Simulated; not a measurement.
# Pt10Sr2, PBE: a self-consistent calculation at fixed positions

Program: an electronic-structure code (development build), plane waves with its own PAW datasets. The cell is a slab in vacuum. It was generated, and needn't be a real material.

## Input

Lengths are in Å, energies in eV and positions fractional. Keys for the starting density, mixing and convergence are left out.

```yaml
crystal:
  lattice:
    - [5.576595, 0.0, 0.0]
    - [3.039185, 4.671709, 0.0]
    - [0.0, 0.0, 19.239529]
  atoms:
    - { symbol: Pt, position: [0.539464, 0.002185, 0.177995] }
    - { symbol: Pt, position: [0.585704, 0.969247, 0.406467] }
    - { symbol: Pt, position: [0.017531, 0.494986, 0.183809] }
    - { symbol: Pt, position: [0.081075, 0.473792, 0.415417] }
    - { symbol: Pt, position: [0.525054, 0.492221, 0.174132] }
    - { symbol: Pt, position: [0.579981, 0.432048, 0.409337] }
    - { symbol: Pt, position: [0.677284, 0.669355, 0.060139] }
    - { symbol: Pt, position: [0.698063, 0.654377, 0.292157] }
    - { symbol: Pt, position: [0.343818, 0.328349, 0.059141] }
    - { symbol: Pt, position: [0.374723, 0.31674, 0.290186] }
    - { symbol: Sr, position: [0.990779, 0.995039, 0.061165] }
    - { symbol: Sr, position: [0.024646, 0.973892, 0.304005] }
kpoints:
  mp_grid: { grid: [4, 4, 1], shift: [0.0, 0.5, 0.0] }
magnetization:
  spin_polarized: false
scf:
  occupations: { method: fermi_dirac }
  lower_state_search: "off"
hamiltonian:
  pseudopotentials: { kind: paw }
  xc: pbe
basis:
  ecutwfc: 420
```

## Result

- Free energy: -132319.0031 eV per cell, -11026.5836 eV per atom (its zero depends on the PAW datasets)
- Energy extrapolated to zero smearing: -132318.8131 eV per cell
- Valence electrons: 200
- k-points at the start of the run: 8
- Spin: not polarised

Electrons near each atom are the smooth valence density's integral over a sphere (radii in Å: Pt 1.40, Sr 1.40). The spheres may overlap, only waves up to 11 Å⁻¹ are summed, and the values aren't ionic charges.

| Atom | Electrons |
|---|---|
| Pt 1 | 17.03 |
| Pt 2 | 16.94 |
| Pt 3 | 17.03 |
| Pt 4 | 16.84 |
| Pt 5 | 16.93 |
| Pt 6 | 16.85 |
| Pt 7 | 16.82 |
| Pt 8 | 16.96 |
| Pt 9 | 16.82 |
| Pt 10 | 16.99 |
| Sr 11 | 8.05 |
| Sr 12 | 8.09 |

Long-wave Fourier components of the smooth valence density, as its integral over the cell times exp(-iG·r), in electrons:

| h k l | d, Å | Re | Im |
|---|---|---|---|
| 0 0 1 | 19.239 | 7.75 | -137 |
| 0 0 2 | 9.620 | -15.1 | -0.86 |
| 0 0 3 | 6.413 | 5.42 | -46.0 |
| 1 1 0 | 4.900 | -42.6 | 15.8 |
| 0 0 4 | 4.810 | -18.4 | 7.91 |
| 1 1 1 | 4.749 | 9.16 | 24.6 |
| 1 1 -1 | 4.749 | -11.1 | -34.5 |
| 1 0 0 | 4.675 | -42.0 | 15.3 |
| 0 1 0 | 4.672 | -41.9 | -6.96 |
| 1 0 1 | 4.542 | 8.26 | 26.3 |
| 1 0 -1 | 4.542 | -13.3 | -33.1 |
| 0 1 1 | 4.540 | -4.13 | 32.8 |
| 0 1 -1 | 4.540 | 4.18 | -24.8 |
| 1 1 2 | 4.367 | -0.41 | 2.35 |

This state isn't known to be the ground state.
